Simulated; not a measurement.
# Ba4Ti4S4O4, PBE +U: a self-consistent calculation at fixed positions

Program: an electronic-structure code (development build), plane waves with its own PAW datasets. The cell is a known structure type with other elements put in, at an estimated volume. It was generated, and needn't be a real material.

## Input

Lengths are in Å, energies in eV and positions fractional. Keys for the starting density, mixing and convergence are left out.

```yaml
crystal:
  lattice:
    - [7.92377377, 0.0, 0.0]
    - [1.98094394, -6.42702855, 0.0]
    - [0.0, 0.0, -6.11748011]
  atoms:
    - { symbol: Ba, position: [0.196025, 0.2159, 0.75] }
    - { symbol: Ba, position: [0.696025, 0.2159, 0.75] }
    - { symbol: Ba, position: [0.303975, 0.7841, 0.25] }
    - { symbol: Ba, position: [0.803975, 0.7841, 0.25] }
    - { symbol: Ti, position: [0.04889, 0.80444, 0.75] }
    - { symbol: Ti, position: [0.54889, 0.80444, 0.75] }
    - { symbol: Ti, position: [0.45111, 0.19556, 0.25] }
    - { symbol: Ti, position: [0.95111, 0.19556, 0.25] }
    - { symbol: S, position: [0.34697, 0.61212, 0.75] }
    - { symbol: S, position: [0.84697, 0.61212, 0.75] }
    - { symbol: S, position: [0.15303, 0.38788, 0.25] }
    - { symbol: S, position: [0.65303, 0.38788, 0.25] }
    - { symbol: O, position: [0.0, 0.0, 0.0] }
    - { symbol: O, position: [0.5, 0.0, 0.0] }
    - { symbol: O, position: [0.0, 0.0, 0.5] }
    - { symbol: O, position: [0.5, 0.0, 0.5] }
kpoints:
  mp_grid: { grid: [3, 3, 3], shift: [0.0, 0.0, 0.0] }
magnetization:
  spin_polarized: true
scf:
  occupations: { method: fermi_dirac, width: 0.0771 }
hamiltonian:
  pseudopotentials: { kind: paw }
  xc: pbe
  hubbard:
    projectors: all-electron-ortho-atomic
    sites: [{ species: Ti, l: d, u_eff: 4.21 }]
basis:
  ecutwfc: 420
```

## Result

- Free energy: -39684.3626 eV per cell, -2480.2727 eV per atom (its zero depends on the PAW datasets)
- Energy extrapolated to zero smearing: -39684.3625 eV per cell
- Valence electrons: 136
- k-points at the start of the run: 14 (the crystal's symmetry wasn't imposed)
- Spin: collinear
- Total spin moment of the cell: about 0.0 μB

Electrons near each atom are the smooth valence density's integral over a sphere (radii in Å: Ba 1.40, Ti 1.40, S 1.32, O 0.95). The spheres may overlap, only waves up to 11 Å⁻¹ are summed, and the values aren't ionic charges. The spin moments are the program's own, from other spheres that don't overlap.

| Atom | Electrons | Spin moment, μB |
|---|---|---|
| Ba 1 | 7.41 | -0.01 |
| Ba 2 | 7.41 | -0.01 |
| Ba 3 | 7.41 | 0.01 |
| Ba 4 | 7.41 | 0.01 |
| Ti 5 | 11.43 | -1.10 |
| Ti 6 | 11.43 | -1.10 |
| Ti 7 | 11.43 | 1.10 |
| Ti 8 | 11.43 | 1.10 |
| S 9 | 5.55 | 0.00 |
| S 10 | 5.55 | 0.00 |
| S 11 | 5.55 | 0.00 |
| S 12 | 5.55 | 0.00 |
| O 13 | 5.73 | 0.00 |
| O 14 | 5.73 | 0.00 |
| O 15 | 5.73 | 0.00 |
| O 16 | 5.73 | 0.00 |

Long-wave Fourier components of the smooth valence density, as its integral over the cell times exp(-iG·r), in electrons:

| h k l | d, Å | Re | Im |
|---|---|---|---|
| 0 1 0 | 6.427 | 27.6 | 0.00 |
| 0 1 1 | 4.431 | -23.3 | 0.00 |
| 0 1 -1 | 4.431 | 23.3 | 0.00 |
| 2 1 0 | 3.786 | 28.0 | 0.00 |
| 2 0 0 | 3.786 | 28.0 | 0.00 |
| 2 1 1 | 3.219 | -16.1 | 0.00 |
| 2 1 -1 | 3.219 | 16.1 | 0.00 |
| 2 0 1 | 3.219 | 16.1 | 0.00 |
| 2 0 -1 | 3.219 | -16.1 | 0.00 |
| 0 2 0 | 3.213 | -17.1 | 0.00 |
| 0 0 2 | 3.059 | -36.8 | 0.00 |
| 2 2 0 | 2.909 | 25.2 | 0.00 |
| 2 -1 0 | 2.909 | 25.2 | 0.00 |
| 0 2 1 | 2.845 | -2.88 | 0.00 |

This state isn't known to be the ground state.
